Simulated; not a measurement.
# ZnF6Sn, r2SCAN: a self-consistent calculation at fixed positions

Program: an electronic-structure code (development build), plane waves with its own PAW datasets. The cell is strained, with displaced atoms. It was generated, and needn't be a real material.

## Input

Lengths are in Å, energies in eV and positions fractional. Keys for the starting density, mixing and convergence are left out.

```yaml
crystal:
  lattice:
    - [5.155388, -0.035877, -0.167971]
    - [-2.608765, 4.429118, 0.088436]
    - [-2.736195, 1.492865, 4.745336]
  atoms:
    - { symbol: Zn, position: [0.493237, 0.510489, 0.486991] }
    - { symbol: F, position: [0.431022, 0.978114, 0.242289] }
    - { symbol: F, position: [0.027183, 0.155489, 0.268291] }
    - { symbol: F, position: [0.80663, 0.580809, 0.232009] }
    - { symbol: F, position: [0.537419, 0.010531, 0.726047] }
    - { symbol: F, position: [0.975199, 0.802876, 0.723728] }
    - { symbol: F, position: [0.176926, 0.387927, 0.777446] }
    - { symbol: Sn, position: [0.979683, 0.029242, 0.990239] }
kpoints:
  mp_grid: { grid: [4, 4, 4], shift: [0.5, 0.5, 0.5] }
magnetization:
  spin_polarized: false
scf:
  occupations: { method: fermi_dirac }
  lower_state_search: "off"
hamiltonian:
  pseudopotentials: { kind: paw }
  xc: r2scan
basis:
  ecutwfc: 500
```

## Result

- Free energy: -14223.5100 eV per cell, -1777.9387 eV per atom (its zero depends on the PAW datasets)
- Energy extrapolated to zero smearing: -14223.5100 eV per cell
- Valence electrons: 68
- k-points at the start of the run: 32
- Spin: not polarised

Electrons near each atom are the smooth valence density's integral over a sphere (radii in Å: Zn 1.40, F 0.96, Sn 1.40). The spheres may overlap, only waves up to 11 Å⁻¹ are summed, and the values aren't ionic charges.

| Atom | Electrons |
|---|---|
| Zn 1 | 10.52 |
| F 2 | 6.71 |
| F 3 | 6.80 |
| F 4 | 6.71 |
| F 5 | 6.73 |
| F 6 | 6.67 |
| F 7 | 6.86 |
| Sn 8 | 13.24 |

Long-wave Fourier components of the smooth valence density, as the integral over the cell of the density times exp(-iG·r), in electrons:

| h k l | d, Å | Re | Im |
|---|---|---|---|
| 0 0 1 | 4.653 | 0.01 | -0.34 |
| 1 -1 -1 | 4.331 | 5.29 | 3.66 |
| 0 1 0 | 4.204 | 8.06 | -0.93 |
| 1 0 0 | 4.148 | 5.88 | -0.10 |
| 1 0 -1 | 3.829 | 13.1 | -0.66 |
| 0 1 1 | 3.731 | 12.9 | -2.32 |
| 1 -1 0 | 3.673 | 15.3 | 1.90 |
| 1 -1 -2 | 2.830 | 22.9 | 0.32 |
| 0 1 -1 | 2.735 | 14.9 | -2.88 |
| 1 0 1 | 2.669 | 18.9 | 1.90 |
| 2 -1 -1 | 2.574 | 4.08 | 4.24 |
| 1 -2 -1 | 2.569 | 0.23 | 6.83 |
| 1 1 0 | 2.538 | 0.21 | -2.69 |
| 1 0 -2 | 2.420 | -7.81 | -0.02 |

This state isn't known to be the ground state.
